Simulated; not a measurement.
# Fe2, PBE with spin-orbit coupling: a self-consistent calculation at fixed positions

Program: an electronic-structure code (development build), plane waves with its own PAW datasets. The cell is a known structure type with other elements put in, at an estimated volume. It was generated, and needn't be a real material.

## Input

Lengths are in Å, energies in eV and positions fractional. Keys for the starting density, mixing and convergence are left out.

```yaml
crystal:
  lattice:
    - [2.51465339, 0.0, 0.0]
    - [0.0, 2.51465339, 0.0]
    - [0.0, 0.0, 3.55625692]
  atoms:
    - { symbol: Fe, position: [0.0, 0.0, 0.0], spin: 2.65, spin_axis: [0.0, 0.0, 1.0] }
    - { symbol: Fe, position: [0.5, 0.5, 0.5], spin: 2.65, spin_axis: [0.68056, 0.0, -0.73269] }
kpoints:
  mp_grid: { grid: [7, 7, 5], shift: [0.0, 0.0, 0.0] }
magnetization:
  noncollinear: true
  spin_orbit: true
scf:
  occupations: { method: fermi_dirac, width: 0.1311 }
hamiltonian:
  pseudopotentials: { kind: paw_fr }
  xc: pbe
basis:
  ecutwfc: 420
```

## Result

The moments were held by a constraint that the input above leaves out: spin_locking {"lock_directions": true}.

- Free energy: -8961.2106 eV per cell, -4480.6053 eV per atom (its zero depends on the PAW datasets)
- Energy extrapolated to zero smearing: -8961.1227 eV per cell
- Valence electrons: 32
- k-points at the start of the run: 72
- Spin: spinor wavefunctions
- Total spin moment of the cell: about (1.1, 0.0, 0.4) μB

Electrons near each atom are the smooth valence density's integral over a sphere (radii in Å: Fe 1.40). The spheres may overlap, only waves up to 11 Å⁻¹ are summed, and the values aren't ionic charges. The spin moments are the program's own, under a smooth weight round each atom that overlaps its neighbours', so an atom can show some of a neighbour's spin and they needn't add up to the total.

| Atom | Electrons | Spin moment (x, y, z), μB |
|---|---|---|
| Fe 1 | 16.08 | 0.02, 0.00, 1.54 |
| Fe 2 | 16.08 | 1.06, 0.00, -1.12 |

Long-wave Fourier components of the smooth valence density, as its integral over the cell times exp(-iG·r), in electrons:

| h k l | d, Å | Re | Im |
|---|---|---|---|
| 0 1 1 | 2.053 | 17.1 | 0.00 |
| 0 1 -1 | 2.053 | 17.1 | 0.00 |
| 1 0 1 | 2.053 | 17.1 | 0.00 |
| 1 0 -1 | 2.053 | 17.1 | 0.00 |
| 1 1 0 | 1.778 | 14.7 | 0.00 |
| 1 -1 0 | 1.778 | 14.7 | 0.00 |
| 0 0 2 | 1.778 | 14.7 | 0.00 |
| 0 2 0 | 1.257 | 8.78 | 0.00 |
| 2 0 0 | 1.257 | 8.78 | 0.00 |
| 1 1 2 | 1.257 | 8.75 | 0.00 |
| 1 1 -2 | 1.257 | 8.75 | 0.00 |
| 1 -1 2 | 1.257 | 8.75 | 0.00 |
| 1 -1 -2 | 1.257 | 8.75 | 0.00 |
| 1 2 1 | 1.072 | 5.99 | 0.00 |
